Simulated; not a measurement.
# Sr2Cl3SeO8, a composed functional: a self-consistent calculation at fixed positions

Program: an electronic-structure code (development build), plane waves with its own PAW datasets. The cell is a crystal's, with a point defect. It was generated, and needn't be a real material.

## Input

Lengths are in Å, energies in eV and positions fractional. Keys for the starting density, mixing and convergence are left out.

```yaml
crystal:
  lattice:
    - [6.146401, 0.000347, 0.002813]
    - [3.07283, -6.552518, 0.001422]
    - [-0.002812, 1.5e-05, -6.146246]
  atoms:
    - { symbol: Sr, position: [0.231985, 0.506472, 0.752511] }
    - { symbol: Sr, position: [0.720632, 0.510075, 0.245967] }
    - { symbol: Cl, position: [0.595884, 0.855491, 0.746836] }
    - { symbol: Cl, position: [0.90892, 0.165913, 0.743852] }
    - { symbol: Se, position: [0.428312, 0.14246, 0.25322] }
    - { symbol: Cl, position: [0.065453, 0.843533, 0.249176] }
    - { symbol: O, position: [0.499538, 0.699314, 0.891019] }
    - { symbol: O, position: [0.01835, 0.292452, 0.912347] }
    - { symbol: O, position: [0.690733, 0.297867, 0.601738] }
    - { symbol: O, position: [0.80817, 0.703856, 0.624591] }
    - { symbol: O, position: [0.486777, 0.317682, 0.107598] }
    - { symbol: O, position: [0.009115, 0.713276, 0.106665] }
    - { symbol: O, position: [0.292142, 0.717636, 0.408262] }
    - { symbol: O, position: [0.207605, 0.306478, 0.418682] }
kpoints:
  mp_grid: { grid: [3, 3, 3], shift: [0.0, 0.0, 0.5] }
magnetization:
  spin_polarized: false
scf:
  occupations: { method: fermi_dirac, width: 0.0468 }
  lower_state_search: "off"
hamiltonian:
  pseudopotentials: { kind: paw }
  xc: { exchange: { rpw86: 0.2, pbe: 0.8 }, correlation: pbesol }
total_charge: 2
basis:
  ecutwfc: 420
```

## Result

- Free energy: -20417.1935 eV per cell, -1458.3710 eV per atom (its zero depends on the PAW datasets)
- Energy extrapolated to zero smearing: -20417.1491 eV per cell
- Valence electrons: 103
- k-points at the start of the run: 14
- Spin: not polarised

Electrons near each atom are the smooth valence density's integral over a sphere (radii in Å: Sr 1.40, Cl 1.28, Se 1.40, O 0.95). The spheres may overlap, only waves up to 11 Å⁻¹ are summed, and the values aren't ionic charges.

| Atom | Electrons |
|---|---|
| Sr 1 | 7.95 |
| Sr 2 | 7.91 |
| Cl 3 | 7.10 |
| Cl 4 | 6.99 |
| Se 5 | 15.73 |
| Cl 6 | 7.64 |
| O 7 | 5.54 |
| O 8 | 5.55 |
| O 9 | 5.73 |
| O 10 | 5.82 |
| O 11 | 5.64 |
| O 12 | 5.92 |
| O 13 | 5.64 |
| O 14 | 5.63 |

Long-wave Fourier components of the smooth valence density, as its integral over the cell times exp(-iG·r), in electrons:

| h k l | d, Å | Re | Im |
|---|---|---|---|
| 0 1 0 | 6.553 | -10.8 | -5.40 |
| 0 0 1 | 6.146 | -0.41 | -7.28 |
| 1 0 0 | 5.565 | -7.91 | -4.11 |
| 1 1 0 | 5.564 | -7.14 | 5.94 |
| 0 1 -1 | 4.483 | 5.19 | 6.03 |
| 0 1 1 | 4.483 | -6.92 | -4.92 |
| 1 0 -1 | 4.127 | 11.9 | -8.40 |
| 1 1 -1 | 4.127 | -9.85 | -5.42 |
| 1 0 1 | 4.124 | -10.7 | 9.04 |
| 1 1 1 | 4.123 | 10.3 | 3.74 |
| 1 -1 0 | 3.561 | -0.30 | -7.62 |
| 1 2 0 | 3.561 | -3.37 | 7.86 |
| 0 2 0 | 3.276 | -26.5 | -5.92 |
| 1 -1 -1 | 3.082 | 35.5 | 0.55 |

This state isn't known to be the ground state.
